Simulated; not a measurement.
# Mn2O4, r2SCAN +U: a self-consistent calculation at fixed positions

Program: an electronic-structure code (development build), plane waves with its own PAW datasets. The cell is a known structure type with other elements put in, at an estimated volume. It was generated, and needn't be a real material.

## Input

Lengths are in Å, energies in eV and positions fractional. Keys for the starting density, mixing and convergence are left out.

```yaml
crystal:
  lattice:
    - [4.76606, 0.0, 0.0]
    - [0.0, 4.76606, 0.0]
    - [0.0, 0.0, 2.981307]
  atoms:
    - { symbol: Mn, position: [0.0, 0.0, 0.0], spin: 4.5 }
    - { symbol: Mn, position: [0.5, 0.5, 0.5], spin: 4.5 }
    - { symbol: O, position: [0.2924, 0.2924, 0.0] }
    - { symbol: O, position: [0.2076, 0.7924, 0.5] }
    - { symbol: O, position: [0.7076, 0.7076, 0.0] }
    - { symbol: O, position: [0.7924, 0.2076, 0.5] }
kpoints:
  mp_grid: { grid: [4, 4, 6], shift: [0.5, 0.5, 0.0] }
magnetization:
  spin_polarized: true
scf:
  occupations: { method: fermi_dirac }
hamiltonian:
  pseudopotentials: { kind: paw }
  xc: r2scan
  hubbard:
    projectors: all-electron-ortho-atomic
    sites: [{ species: Mn, l: d, u_eff: 3.31 }]
basis:
  ecutwfc: 500
```

## Result

- Free energy: -10078.4169 eV per cell, -1679.7362 eV per atom (its zero depends on the PAW datasets)
- Energy extrapolated to zero smearing: -10078.3588 eV per cell
- Valence electrons: 54
- k-points at the start of the run: 12
- Spin: collinear
- Total spin moment of the cell: about 6.0 μB

Electrons near each atom are the smooth valence density's integral over a sphere (radii in Å: Mn 1.40, O 0.95). The spheres may overlap, only waves up to 11 Å⁻¹ are summed, and the values aren't ionic charges. The spin moments are the program's own, from other spheres that don't overlap.

| Atom | Electrons | Spin moment, μB |
|---|---|---|
| Mn 1 | 14.67 | 3.39 |
| Mn 2 | 14.67 | 3.39 |
| O 3 | 5.61 | -0.42 |
| O 4 | 5.61 | -0.42 |
| O 5 | 5.61 | -0.42 |
| O 6 | 5.61 | -0.42 |

Long-wave Fourier components of the smooth valence density, as its integral over the cell times exp(-iG·r), in electrons:

| h k l | d, Å | Re | Im |
|---|---|---|---|
| 1 1 0 | 3.370 | 22.7 | 0.00 |
| 1 -1 0 | 3.370 | 22.7 | 0.00 |
| 0 1 1 | 2.527 | 14.1 | 0.00 |
| 0 1 -1 | 2.527 | 14.1 | 0.00 |
| 1 0 1 | 2.527 | 14.1 | 0.00 |
| 1 0 -1 | 2.527 | 14.1 | 0.00 |
| 0 2 0 | 2.383 | 4.81 | 0.00 |
| 2 0 0 | 2.383 | 4.81 | 0.00 |
| 1 1 1 | 2.233 | -12.8 | 0.00 |
| 1 1 -1 | 2.233 | -12.8 | 0.00 |
| 1 -1 1 | 2.233 | 12.8 | 0.00 |
| 1 -1 -1 | 2.233 | 12.8 | 0.00 |
| 1 2 0 | 2.131 | 6.42 | 0.00 |
| 1 -2 0 | 2.131 | -6.42 | 0.00 |

This state isn't known to be the ground state.
